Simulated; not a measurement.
# Fe2MnAu, PBE with spin-orbit coupling: a self-consistent calculation at fixed positions

Program: an electronic-structure code (development build), plane waves with its own PAW datasets. The cell is a known structure type with other elements put in, at an estimated volume, with no exact symmetry. It was generated, and needn't be a real material.

## Input

Lengths are in Å, energies in eV and positions fractional. Keys for the starting density, mixing and convergence are left out.

```yaml
crystal:
  lattice:
    - [0.0296691, 2.93111335, 2.96298142]
    - [3.15222034, 0.06497282, 2.97806087]
    - [3.06104244, 2.87750275, 0.03954963]
  atoms:
    - { symbol: Fe, position: [0.011705504, 0.993765074, 0.983003907], spin: 3.27, spin_axis: [0.0, 0.0, 1.0] }
    - { symbol: Mn, position: [0.226767707, 0.256469905, 0.238519913], spin: 3.68, spin_axis: [0.54527, 0.0, 0.83826] }
    - { symbol: Fe, position: [0.515676343, 0.512022455, 0.486982049], spin: 3.27, spin_axis: [0.91415, 0.0, 0.40537] }
    - { symbol: Au, position: [0.741723062, 0.769229901, 0.729870315] }
kpoints:
  mp_grid: { grid: [5, 5, 5], shift: [0.0, 0.0, 0.0] }
magnetization:
  noncollinear: true
  spin_orbit: true
scf:
  occupations: { method: fermi_dirac }
hamiltonian:
  pseudopotentials: { kind: paw_fr }
  xc: pbe
basis:
  ecutwfc: 420
```

## Result

The moments were held by a constraint that the input above leaves out: spin_locking {"lock_directions": true}.

- Free energy: -26045.9564 eV per cell, -6511.4891 eV per atom (its zero depends on the PAW datasets)
- Energy extrapolated to zero smearing: -26045.8612 eV per cell
- Valence electrons: 66
- k-points at the start of the run: 125
- Spin: spinor wavefunctions
- Total spin moment of the cell: about (3.7, 0.0, 5.7) μB

Electrons near each atom are the smooth valence density's integral over a sphere (radii in Å: Fe 1.40, Mn 1.40, Au 1.40). The spheres may overlap, only waves up to 11 Å⁻¹ are summed, and the values aren't ionic charges. The spin moments are the program's own, under a smooth weight round each atom that overlaps its neighbours', so an atom can show some of a neighbour's spin and they needn't add up to the total.

| Atom | Electrons | Spin moment (x, y, z), μB |
|---|---|---|
| Fe 1 | 15.84 | 0.01, 0.00, 2.42 |
| Mn 2 | 14.65 | 1.26, 0.00, 1.94 |
| Fe 3 | 15.84 | 2.19, 0.00, 0.98 |
| Au 4 | 18.22 | 0.09, 0.00, 0.14 |

Long-wave Fourier components of the smooth valence density, as its integral over the cell times exp(-iG·r), in electrons:

| h k l | d, Å | Re | Im |
|---|---|---|---|
| 1 1 1 | 3.477 | -1.24 | 0.11 |
| 0 1 0 | 3.440 | 1.13 | 3.06 |
| 1 0 0 | 3.432 | 1.00 | 2.14 |
| 0 0 1 | 3.355 | -0.84 | 1.89 |
| 0 1 1 | 3.091 | 0.55 | 1.37 |
| 1 1 0 | 2.950 | 0.74 | -2.67 |
| 1 0 1 | 2.871 | 1.34 | -4.03 |
| 1 2 1 | 2.166 | 33.8 | 0.10 |
| 1 -1 0 | 2.114 | 32.8 | 1.58 |
| 1 0 -1 | 2.103 | 32.6 | -3.13 |
| 1 1 2 | 2.094 | 32.3 | 4.78 |
| 2 1 1 | 2.083 | 32.1 | 1.64 |
| 0 1 -1 | 2.033 | 31.4 | -4.51 |
| 0 2 1 | 1.858 | -0.75 | 2.82 |
